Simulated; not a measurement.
# CoBr2O2H4, a composed functional +U: a self-consistent calculation at fixed positions

Program: an electronic-structure code (development build), plane waves with its own PAW datasets. The cell is a known structure type with other elements put in, at an estimated volume. It was generated, and needn't be a real material.

## Input

Lengths are in Å, energies in eV and positions fractional. Keys for the starting density, mixing and convergence are left out.

```yaml
crystal:
  lattice:
    - [3.77985879, 4.44164127, 0.0]
    - [3.77985879, -4.44164127, 0.0]
    - [0.48890144, 0.0, -3.67389173]
  atoms:
    - { symbol: Co, position: [0.0, 0.0, 0.0] }
    - { symbol: Br, position: [0.2373, 0.2373, 0.4418] }
    - { symbol: Br, position: [0.7627, 0.7627, 0.5582] }
    - { symbol: O, position: [0.2378, 0.7622, 0.0] }
    - { symbol: O, position: [0.7622, 0.2378, 0.0] }
    - { symbol: H, position: [0.376155, 0.759709, 0.818848] }
    - { symbol: H, position: [0.240291, 0.623845, 0.181152] }
    - { symbol: H, position: [0.623845, 0.240291, 0.181152] }
    - { symbol: H, position: [0.759709, 0.376155, 0.818848] }
kpoints:
  mp_grid: { grid: [3, 3, 5], shift: [0.0, 0.0, 0.0] }
magnetization:
  spin_polarized: false
scf:
  occupations: { method: tetrahedron }
  lower_state_search: "off"
hamiltonian:
  pseudopotentials: { kind: paw }
  xc:
    exchange: { pbe: { weight: 1.0, kappa: 1.068, mu: 0.1297 } }
    correlation: pbesol
  hubbard:
    projectors: all-electron-ortho-atomic
    sites: [{ species: Co, l: d, u_eff: 2.39 }]
basis:
  ecutwfc: 420
```

## Result

- Free energy: -11764.8882 eV per cell, -1307.2098 eV per atom (its zero depends on the PAW datasets)
- Valence electrons: 47
- k-points at the start of the run: 16
- Spin: not polarised

Electrons near each atom are the smooth valence density's integral over a sphere (radii in Å: Co 1.39, Br 1.40, O 0.95, H 0.66). The spheres may overlap, only waves up to 11 Å⁻¹ are summed, and the values aren't ionic charges.

| Atom | Electrons |
|---|---|
| Co 1 | 16.31 |
| Br 2 | 6.08 |
| Br 3 | 6.08 |
| O 4 | 5.92 |
| O 5 | 5.92 |
| H 6 | 0.94 |
| H 7 | 0.94 |
| H 8 | 0.94 |
| H 9 | 0.94 |

Eigenvalues of the Hubbard occupation matrices (for one spin):

- Co 1 3d: 0.27 0.60 0.98 0.99 0.99

Long-wave Fourier components of the smooth valence density, as its integral over the cell times exp(-iG·r), in electrons:

| h k l | d, Å | Re | Im |
|---|---|---|---|
| 0 1 0 | 5.728 | 16.1 | 0.00 |
| 1 0 0 | 5.728 | 16.1 | 0.00 |
| 1 -1 0 | 4.442 | 11.3 | 0.00 |
| 1 1 0 | 3.747 | 17.4 | 0.00 |
| 0 0 1 | 3.674 | 17.4 | 0.00 |
| 0 1 1 | 3.245 | 10.3 | 0.00 |
| 1 0 1 | 3.245 | 10.3 | 0.00 |
| 0 1 -1 | 2.960 | 14.6 | 0.00 |
| 1 0 -1 | 2.960 | 14.6 | 0.00 |
| 0 2 0 | 2.864 | -2.37 | 0.00 |
| 2 0 0 | 2.864 | -2.37 | 0.00 |
| 1 -1 1 | 2.831 | -1.76 | 0.00 |
| 1 -1 -1 | 2.831 | -1.76 | 0.00 |
| 1 1 1 | 2.816 | 26.6 | 0.00 |

This state isn't known to be the ground state.
